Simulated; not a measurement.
# F6KAgCo2, revPBE: a self-consistent calculation at fixed positions

Program: an electronic-structure code (development build), plane waves with its own PAW datasets. The cell is a known structure type with other elements put in, at an estimated volume. It was generated, and needn't be a real material.

## Input

Lengths are in Å, energies in eV and positions fractional. Keys for the starting density, mixing and convergence are left out.

```yaml
crystal:
  lattice:
    - [0.0, 3.99989406, 3.99989406]
    - [3.99989406, 0.0, 3.99989406]
    - [3.99989406, 3.99989406, 0.0]
  atoms:
    - { symbol: F, position: [0.77, 0.23, 0.23] }
    - { symbol: F, position: [0.23, 0.77, 0.23] }
    - { symbol: F, position: [0.23, 0.77, 0.77] }
    - { symbol: F, position: [0.77, 0.23, 0.77] }
    - { symbol: F, position: [0.23, 0.23, 0.77] }
    - { symbol: F, position: [0.77, 0.77, 0.23] }
    - { symbol: K, position: [0.5, 0.5, 0.5] }
    - { symbol: Ag, position: [0.0, 0.0, 0.0] }
    - { symbol: Co, position: [0.25, 0.25, 0.25] }
    - { symbol: Co, position: [0.75, 0.75, 0.75] }
kpoints:
  mp_grid: { grid: [4, 4, 4], shift: [0.0, 0.0, 0.0] }
magnetization:
  spin_polarized: false
scf:
  occupations: { method: fermi_dirac }
  lower_state_search: "off"
hamiltonian:
  pseudopotentials: { kind: paw }
  xc: revpbe
basis:
  ecutwfc: 420
```

## Result

- Free energy: -24238.3372 eV per cell, -2423.8337 eV per atom (its zero depends on the PAW datasets)
- Energy extrapolated to zero smearing: -24237.7917 eV per cell
- Valence electrons: 104
- k-points at the start of the run: 8
- Spin: not polarised

Electrons near each atom are the smooth valence density's integral over a sphere (radii in Å: F 0.96, K 1.40, Ag 1.40, Co 1.39). The spheres may overlap, only waves up to 11 Å⁻¹ are summed, and the values aren't ionic charges.

| Atom | Electrons |
|---|---|
| F 1 | 6.78 |
| F 2 | 6.78 |
| F 3 | 6.78 |
| F 4 | 6.78 |
| F 5 | 6.78 |
| F 6 | 6.78 |
| K 7 | 8.42 |
| Ag 8 | 20.09 |
| Co 9 | 15.66 |
| Co 10 | 15.66 |

Long-wave Fourier components of the smooth valence density, as its integral over the cell times exp(-iG·r), in electrons:

| h k l | d, Å | Re | Im |
|---|---|---|---|
| 0 0 1 | 4.619 | 13.4 | 0.00 |
| 0 1 0 | 4.619 | 13.4 | 0.00 |
| 1 0 0 | 4.619 | 13.4 | 0.00 |
| 1 1 1 | 4.619 | 13.4 | 0.00 |
| 0 1 1 | 4.000 | 5.54 | 0.00 |
| 1 0 1 | 4.000 | 5.54 | 0.00 |
| 1 1 0 | 4.000 | 5.54 | 0.00 |
| 0 1 -1 | 2.828 | 31.3 | 0.00 |
| 1 0 -1 | 2.828 | 31.3 | 0.00 |
| 1 1 2 | 2.828 | 31.3 | 0.00 |
| 1 2 1 | 2.828 | 31.3 | 0.00 |
| 1 -1 0 | 2.828 | 31.3 | 0.00 |
| 2 1 1 | 2.828 | 31.3 | 0.00 |
| 0 1 2 | 2.412 | 5.25 | 0.00 |

This state isn't known to be the ground state.
